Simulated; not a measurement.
# Sr2Cu6P5, PBE: a self-consistent calculation at fixed positions

Program: an electronic-structure code (development build), plane waves with its own PAW datasets. The cell matches entry 4330062 of the Crystallography Open Database, at 1.031 times its volume per atom.

## Input

Lengths are in Å, energies in eV and positions fractional. Keys for the starting density, mixing and convergence are left out.

```yaml
crystal:
  lattice:
    - [0.0, 4.158436, 0.0]
    - [4.158436, 0.0, 0.0]
    - [2.079218, 2.079218, -12.451363]
  atoms:
    - { symbol: Sr, position: [0.35112, 0.35112, 0.29776] }
    - { symbol: Sr, position: [0.64888, 0.64888, 0.70224] }
    - { symbol: Cu, position: [0.05213, 0.55213, 0.89574] }
    - { symbol: Cu, position: [0.55213, 0.05213, 0.89574] }
    - { symbol: Cu, position: [0.94787, 0.44787, 0.10426] }
    - { symbol: Cu, position: [0.44787, 0.94787, 0.10426] }
    - { symbol: Cu, position: [0.75, 0.25, 0.5] }
    - { symbol: Cu, position: [0.25, 0.75, 0.5] }
    - { symbol: P, position: [0.5, 0.5, 0.0] }
    - { symbol: P, position: [0.10411, 0.10411, 0.79178] }
    - { symbol: P, position: [0.89589, 0.89589, 0.20822] }
    - { symbol: P, position: [0.19803, 0.19803, 0.60394] }
    - { symbol: P, position: [0.80197, 0.80197, 0.39606] }
kpoints:
  mp_grid: { grid: [5, 5, 2], shift: [0.5, 0.5, 0.0] }
magnetization:
  spin_polarized: false
scf:
  occupations: { method: fermi_dirac }
  lower_state_search: "off"
hamiltonian:
  pseudopotentials: { kind: paw }
  xc: pbe
basis:
  ecutwfc: 420
```

## Result

- Free energy: -50623.8774 eV per cell, -3894.1444 eV per atom (its zero depends on the PAW datasets)
- Energy extrapolated to zero smearing: -50623.8222 eV per cell
- Valence electrons: 159
- k-points at the start of the run: 18
- Spin: not polarised

Electrons near each atom are the smooth valence density's integral over a sphere (radii in Å: Sr 1.40, Cu 1.40, P 1.39). The spheres may overlap, only waves up to 11 Å⁻¹ are summed, and the values aren't ionic charges.

| Atom | Electrons |
|---|---|
| Sr 1 | 8.15 |
| Sr 2 | 8.15 |
| Cu 3 | 18.68 |
| Cu 4 | 18.68 |
| Cu 5 | 18.68 |
| Cu 6 | 18.68 |
| Cu 7 | 18.69 |
| Cu 8 | 18.69 |
| P 9 | 4.87 |
| P 10 | 4.75 |
| P 11 | 4.75 |
| P 12 | 4.78 |
| P 13 | 4.78 |

Long-wave Fourier components of the smooth valence density, as its integral over the cell times exp(-iG·r), in electrons:

| h k l | d, Å | Re | Im |
|---|---|---|---|
| 0 0 1 | 12.451 | 16.0 | 0.00 |
| 0 0 2 | 6.226 | 39.6 | 0.00 |
| 0 0 3 | 4.151 | -46.9 | 0.00 |
| 0 1 0 | 4.102 | -3.91 | 0.00 |
| 0 1 1 | 4.102 | -3.91 | 0.00 |
| 1 0 0 | 4.102 | -3.91 | 0.00 |
| 1 0 1 | 4.102 | -3.91 | 0.00 |
| 0 1 2 | 3.718 | 2.09 | 0.00 |
| 0 1 -1 | 3.718 | 2.10 | 0.00 |
| 1 0 2 | 3.718 | 2.09 | 0.00 |
| 1 0 -1 | 3.718 | 2.10 | 0.00 |
| 0 1 3 | 3.192 | -1.60 | 0.00 |
| 0 1 -2 | 3.192 | -1.60 | 0.00 |
| 1 0 3 | 3.192 | -1.60 | 0.00 |

This state isn't known to be the ground state.
